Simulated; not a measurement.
# CH4, r2SCAN: a self-consistent calculation at fixed positions

Program: an electronic-structure code (development build), plane waves with its own PAW datasets. The system is an isolated atom, molecule or cluster in a periodic box.

## Input

Lengths are in Å, energies in eV and positions fractional. Keys for the starting density, mixing and convergence are left out.

```yaml
crystal:
  lattice:
    - [11.897892, 0.0, 0.0]
    - [0.0, 12.169488, 0.0]
    - [0.0, 0.0, 11.875006]
  atoms:
    - { symbol: C, position: [0.473608868, 0.497399843, 0.52140686] }
    - { symbol: H, position: [0.436688601, 0.505735328, 0.437530192] }
    - { symbol: H, position: [0.563311399, 0.483655126, 0.508139044] }
    - { symbol: H, position: [0.46104078, 0.573057329, 0.562064362] }
    - { symbol: H, position: [0.439556881, 0.426942671, 0.562469808] }
kpoints:
  mp_grid: { grid: [1, 1, 1], shift: [0.0, 0.0, 0.0] }
magnetization:
  spin_polarized: false
scf:
  occupations: { method: cold, width: 0.1996 }
  lower_state_search: "off"
hamiltonian:
  pseudopotentials: { kind: paw }
  xc: r2scan
basis:
  ecutwfc: 500
```

## Result

- Free energy: -316.6342 eV per cell, -63.3268 eV per atom (its zero depends on the PAW datasets)
- Energy extrapolated to zero smearing: -316.6342 eV per cell
- Valence electrons: 8
- k-points at the start of the run: 1
- Spin: not polarised

Electrons near each atom are the smooth valence density's integral over a sphere (radii in Å: C 1.06, H 0.66). The spheres may overlap, only waves up to 11 Å⁻¹ are summed, and the values aren't ionic charges.

| Atom | Electrons |
|---|---|
| C 1 | 4.67 |
| H 2 | 0.87 |
| H 3 | 0.87 |
| H 4 | 0.92 |
| H 5 | 0.90 |

Long-wave Fourier components of the smooth valence density, as its integral over the cell times exp(-iG·r), in electrons:

| h k l | d, Å | Re | Im |
|---|---|---|---|
| 0 1 0 | 12.169 | -7.57 | -0.13 |
| 1 0 0 | 11.898 | -7.46 | -1.23 |
| 0 0 1 | 11.875 | -7.51 | 0.94 |
| 1 1 0 | 8.508 | 7.05 | 1.25 |
| 1 -1 0 | 8.508 | 7.08 | 1.04 |
| 0 1 1 | 8.499 | 7.14 | -0.72 |
| 0 1 -1 | 8.499 | 7.09 | 0.97 |
| 1 0 1 | 8.405 | 7.14 | 0.23 |
| 1 0 -1 | 8.405 | 6.86 | 2.01 |
| 1 1 1 | 6.916 | -6.77 | -0.36 |
| 1 1 -1 | 6.916 | -6.49 | -1.93 |
| 1 -1 1 | 6.916 | -6.75 | -0.12 |
| 1 -1 -1 | 6.916 | -6.54 | -1.77 |
| 0 2 0 | 6.085 | 6.43 | 0.23 |

This state isn't known to be the ground state.
